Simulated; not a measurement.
# Mo2TaN2, PBE: a self-consistent calculation at fixed positions

Program: an electronic-structure code (development build), plane waves with its own PAW datasets. The cell is a crystal's, with a point defect. It was generated, and needn't be a real material.

## Input

Lengths are in Å, energies in eV and positions fractional. Keys for the starting density, mixing and convergence are left out.

```yaml
crystal:
  lattice:
    - [3.03369, -0.003894, -0.017033]
    - [-0.003894, 3.046701, 0.00798]
    - [-0.043121, 0.020202, 7.708622]
  atoms:
    - { symbol: Mo, position: [0.037155, 0.493977, 0.898711] }
    - { symbol: Mo, position: [0.52745, 0.026927, 0.090111] }
    - { symbol: Ta, position: [0.922948, 0.483815, 0.322751] }
    - { symbol: "N", position: [0.97158, 0.452152, 0.61569] }
    - { symbol: "N", position: [0.475269, 0.983069, 0.353658] }
kpoints:
  mp_grid: { grid: [6, 6, 3], shift: [0.0, 0.0, 0.0] }
magnetization:
  spin_polarized: false
scf:
  occupations: { method: fermi_dirac }
  lower_state_search: "off"
hamiltonian:
  pseudopotentials: { kind: paw }
  xc: pbe
basis:
  ecutwfc: 420
```

## Result

- Free energy: -20610.7337 eV per cell, -4122.1467 eV per atom (its zero depends on the PAW datasets)
- Energy extrapolated to zero smearing: -20610.6848 eV per cell
- Valence electrons: 51
- k-points at the start of the run: 56
- Spin: not polarised

Electrons near each atom are the smooth valence density's integral over a sphere (radii in Å: Mo 1.40, Ta 1.40, N 1.02). The spheres may overlap, only waves up to 11 Å⁻¹ are summed, and the values aren't ionic charges.

| Atom | Electrons |
|---|---|
| Mo 1 | 12.76 |
| Mo 2 | 13.36 |
| Ta 3 | 11.66 |
| N 4 | 4.42 |
| N 5 | 5.11 |

Long-wave Fourier components of the smooth valence density, as its integral over the cell times exp(-iG·r), in electrons:

| h k l | d, Å | Re | Im |
|---|---|---|---|
| 0 0 1 | 7.708 | 9.37 | -10.2 |
| 0 0 2 | 3.854 | 1.32 | 6.69 |
| 0 1 0 | 3.047 | -6.40 | -2.96 |
| 1 0 0 | 3.034 | 5.54 | 2.76 |
| 0 1 1 | 2.838 | 2.96 | -7.70 |
| 1 0 -1 | 2.834 | -6.57 | -9.33 |
| 0 1 -1 | 2.828 | 3.30 | 6.61 |
| 1 0 1 | 2.812 | 0.41 | 6.01 |
| 0 0 3 | 2.569 | 6.73 | 1.98 |
| 1 0 -2 | 2.397 | -3.63 | -10.1 |
| 0 1 2 | 2.396 | 1.31 | -9.85 |
| 0 1 -2 | 2.384 | 3.95 | 9.04 |
| 1 0 2 | 2.371 | -1.04 | 7.51 |
| 1 -1 0 | 2.152 | -18.0 | 0.01 |

This state isn't known to be the ground state.
